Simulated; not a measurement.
# Ag2I2, PBE: a self-consistent calculation at fixed positions

Program: an electronic-structure code (development build), plane waves with its own PAW datasets. The cell matches entry 1011050 of the Crystallography Open Database, at 0.986 times its volume per atom.

## Input

Lengths are in Å, energies in eV and positions fractional. Keys for the starting density, mixing and convergence are left out.

```yaml
crystal:
  lattice:
    - [4.5582, 0.0, 0.0]
    - [-2.2791, 3.947521, 0.0]
    - [0.0, 0.0, 7.474254]
  atoms:
    - { symbol: Ag, position: [0.3333, 0.6667, 0.0] }
    - { symbol: Ag, position: [0.6666, 0.3333, 0.5] }
    - { symbol: I, position: [0.3333, 0.6667, 0.375] }
    - { symbol: I, position: [0.6666, 0.3333, 0.875] }
kpoints:
  mp_grid: { grid: [5, 5, 3], shift: [0.0, 0.0, 0.5] }
magnetization:
  spin_polarized: false
scf:
  occupations: { method: fermi_dirac }
  lower_state_search: "off"
hamiltonian:
  pseudopotentials: { kind: paw }
  xc: pbe
basis:
  ecutwfc: 420
```

## Result

- Free energy: -30207.9258 eV per cell, -7551.9814 eV per atom (its zero depends on the PAW datasets)
- Energy extrapolated to zero smearing: -30207.9258 eV per cell
- Valence electrons: 72
- k-points at the start of the run: 18
- Spin: not polarised

Electrons near each atom are the smooth valence density's integral over a sphere (radii in Å: Ag 1.40, I 1.40). The spheres may overlap, only waves up to 11 Å⁻¹ are summed, and the values aren't ionic charges.

| Atom | Electrons |
|---|---|
| Ag 1 | 18.03 |
| Ag 2 | 18.03 |
| I 3 | 15.15 |
| I 4 | 15.15 |

Long-wave Fourier components of the smooth valence density, as its integral over the cell times exp(-iG·r), in electrons:

| h k l | d, Å | Re | Im |
|---|---|---|---|
| 0 1 0 | 3.947 | -27.1 | 0.00 |
| 1 0 0 | 3.947 | -27.1 | -0.01 |
| 1 -1 0 | 3.947 | -27.1 | -0.01 |
| 0 0 2 | 3.737 | 28.9 | 23.8 |
| 0 1 1 | 3.491 | 13.9 | 10.2 |
| 0 1 -1 | 3.491 | -13.9 | 10.2 |
| 1 0 1 | 3.491 | -13.9 | -10.2 |
| 1 0 -1 | 3.491 | 13.9 | -10.2 |
| 1 -1 1 | 3.491 | 13.9 | 10.2 |
| 1 -1 -1 | 3.491 | -13.9 | 10.2 |
| 0 1 2 | 2.714 | -11.7 | -9.20 |
| 0 1 -2 | 2.714 | -11.7 | 9.20 |
| 1 0 2 | 2.714 | -11.7 | -9.21 |
| 1 0 -2 | 2.714 | -11.7 | 9.20 |

This state isn't known to be the ground state.
